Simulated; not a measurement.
# ZrCs2Cl6, PBE: a self-consistent calculation at fixed positions

Program: an electronic-structure code (development build), plane waves with its own PAW datasets. The cell matches entry 1010196 of the Crystallography Open Database, at 0.985 times its volume per atom.

## Input

Lengths are in Å, energies in eV and positions fractional. Keys for the starting density, mixing and convergence are left out.

```yaml
crystal:
  lattice:
    - [0.0, 5.177063, 5.177063]
    - [5.177063, 0.0, 5.177063]
    - [5.177063, 5.177063, 0.0]
  atoms:
    - { symbol: Zr, position: [0.0, 0.0, 0.0] }
    - { symbol: Cs, position: [0.25, 0.25, 0.25] }
    - { symbol: Cs, position: [0.75, 0.75, 0.75] }
    - { symbol: Cl, position: [0.765, 0.235, 0.235] }
    - { symbol: Cl, position: [0.235, 0.765, 0.235] }
    - { symbol: Cl, position: [0.235, 0.765, 0.765] }
    - { symbol: Cl, position: [0.765, 0.235, 0.765] }
    - { symbol: Cl, position: [0.235, 0.235, 0.765] }
    - { symbol: Cl, position: [0.765, 0.765, 0.235] }
kpoints:
  mp_grid: { grid: [3, 3, 3], shift: [0.0, 0.0, 0.0] }
magnetization:
  spin_polarized: false
scf:
  occupations: { method: fermi_dirac }
  lower_state_search: "off"
hamiltonian:
  pseudopotentials: { kind: paw }
  xc: pbe
basis:
  ecutwfc: 420
```

## Result

- Free energy: -22020.3809 eV per cell, -2446.7090 eV per atom (its zero depends on the PAW datasets)
- Energy extrapolated to zero smearing: -22020.3809 eV per cell
- Valence electrons: 72
- k-points at the start of the run: 4
- Spin: not polarised

Electrons near each atom are the smooth valence density's integral over a sphere (radii in Å: Zr 1.40, Cs 1.40, Cl 1.28). The spheres may overlap, only waves up to 11 Å⁻¹ are summed, and the values aren't ionic charges.

| Atom | Electrons |
|---|---|
| Zr 1 | 10.11 |
| Cs 2 | 6.69 |
| Cs 3 | 6.69 |
| Cl 4 | 6.26 |
| Cl 5 | 6.26 |
| Cl 6 | 6.26 |
| Cl 7 | 6.26 |
| Cl 8 | 6.26 |
| Cl 9 | 6.26 |

Long-wave Fourier components of the smooth valence density, as its integral over the cell times exp(-iG·r), in electrons:

| h k l | d, Å | Re | Im |
|---|---|---|---|
| 0 1 0 | 5.978 | 12.9 | 0.00 |
| 1 0 0 | 5.978 | 12.9 | 0.00 |
| 1 1 1 | 5.978 | 12.9 | 0.00 |
| 0 0 1 | 5.978 | 12.9 | 0.00 |
| 0 1 1 | 5.177 | 8.51 | 0.00 |
| 1 0 1 | 5.177 | 8.51 | 0.00 |
| 1 1 0 | 5.177 | 8.51 | 0.00 |
| 1 2 1 | 3.661 | 6.82 | 0.00 |
| 1 -1 0 | 3.661 | 6.82 | 0.00 |
| 2 1 1 | 3.661 | 6.82 | 0.00 |
| 0 1 -1 | 3.661 | 6.82 | 0.00 |
| 1 0 -1 | 3.661 | 6.82 | 0.00 |
| 1 1 2 | 3.661 | 6.82 | 0.00 |
| 0 2 1 | 3.122 | 5.34 | 0.00 |

This state isn't known to be the ground state.
